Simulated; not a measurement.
# Bi2Cu2Br2S4, PBE +U: a self-consistent calculation at fixed positions

Program: an electronic-structure code (development build), plane waves with its own PAW datasets. The cell is a known structure type with other elements put in, at an estimated volume. It was generated, and needn't be a real material.

## Input

Lengths are in Å, energies in eV and positions fractional. Keys for the starting density, mixing and convergence are left out.

```yaml
crystal:
  lattice:
    - [0.0, 3.88789, 0.0]
    - [6.28778, -1.943945, 0.0]
    - [0.173434, 0.0, -9.285903]
  atoms:
    - { symbol: Bi, position: [0.28313, 0.56626, 0.30409] }
    - { symbol: Bi, position: [0.71687, 0.43374, 0.69591] }
    - { symbol: Cu, position: [0.0, 0.0, 0.5], spin: 1.0 }
    - { symbol: Cu, position: [0.0, 0.0, 0.0], spin: 1.0 }
    - { symbol: Br, position: [0.63792, 0.27584, 0.0724] }
    - { symbol: Br, position: [0.36208, 0.72416, 0.9276] }
    - { symbol: S, position: [0.9196, 0.8392, 0.2559] }
    - { symbol: S, position: [0.0804, 0.1608, 0.7441] }
    - { symbol: S, position: [0.3567, 0.7134, 0.5534] }
    - { symbol: S, position: [0.6433, 0.2866, 0.4466] }
kpoints:
  mp_grid: { grid: [5, 3, 2], shift: [0.0, 0.0, 0.0] }
magnetization:
  spin_polarized: true
scf:
  occupations: { method: gaussian, width: 0.0118 }
hamiltonian:
  pseudopotentials: { kind: paw }
  xc: pbe
  hubbard:
    sites: [{ species: Cu, l: d, u_eff: 2.8 }]
    projectors: all-electron-ortho-atomic
basis:
  ecutwfc: 420
```

## Result

- Free energy: -47219.3889 eV per cell, -4721.9389 eV per atom (its zero depends on the PAW datasets)
- Energy extrapolated to zero smearing: -47219.3887 eV per cell
- Valence electrons: 106
- k-points at the start of the run: 16
- Spin: collinear
- Total spin moment of the cell: about -0.6 μB

Electrons near each atom are the smooth valence density's integral over a sphere (radii in Å: Bi 1.40, Cu 1.40, Br 1.40, S 1.32). The spheres may overlap, only waves up to 11 Å⁻¹ are summed, and the values aren't ionic charges. The spin moments are the program's own, from other spheres that don't overlap.

| Atom | Electrons | Spin moment, μB |
|---|---|---|
| Bi 1 | 12.75 | -0.01 |
| Bi 2 | 12.75 | -0.01 |
| Cu 3 | 18.20 | -0.03 |
| Cu 4 | 18.16 | -0.17 |
| Br 5 | 6.04 | -0.08 |
| Br 6 | 6.04 | -0.08 |
| S 7 | 5.28 | -0.06 |
| S 8 | 5.28 | -0.06 |
| S 9 | 5.28 | -0.03 |
| S 10 | 5.28 | -0.03 |

Long-wave Fourier components of the smooth valence density, as its integral over the cell times exp(-iG·r), in electrons:

| h k l | d, Å | Re | Im |
|---|---|---|---|
| 0 0 1 | 9.286 | -8.46 | 0.00 |
| 0 1 0 | 6.287 | 13.6 | 0.00 |
| 0 1 1 | 5.252 | 16.5 | 0.00 |
| 0 1 -1 | 5.161 | -1.72 | 0.00 |
| 0 0 2 | 4.643 | 20.6 | 0.00 |
| 0 1 2 | 3.769 | 32.1 | 0.00 |
| 1 0 0 | 3.714 | 24.2 | 0.00 |
| 1 -1 0 | 3.714 | 24.2 | 0.00 |
| 0 1 -2 | 3.702 | 46.3 | 0.00 |
| 1 0 1 | 3.455 | -8.72 | 0.00 |
| 1 -1 -1 | 3.455 | -8.73 | 0.00 |
| 1 0 -1 | 3.442 | 9.92 | 0.00 |
| 1 -1 1 | 3.442 | 9.93 | 0.00 |
| 0 2 0 | 3.143 | 27.4 | 0.00 |

This state isn't known to be the ground state.
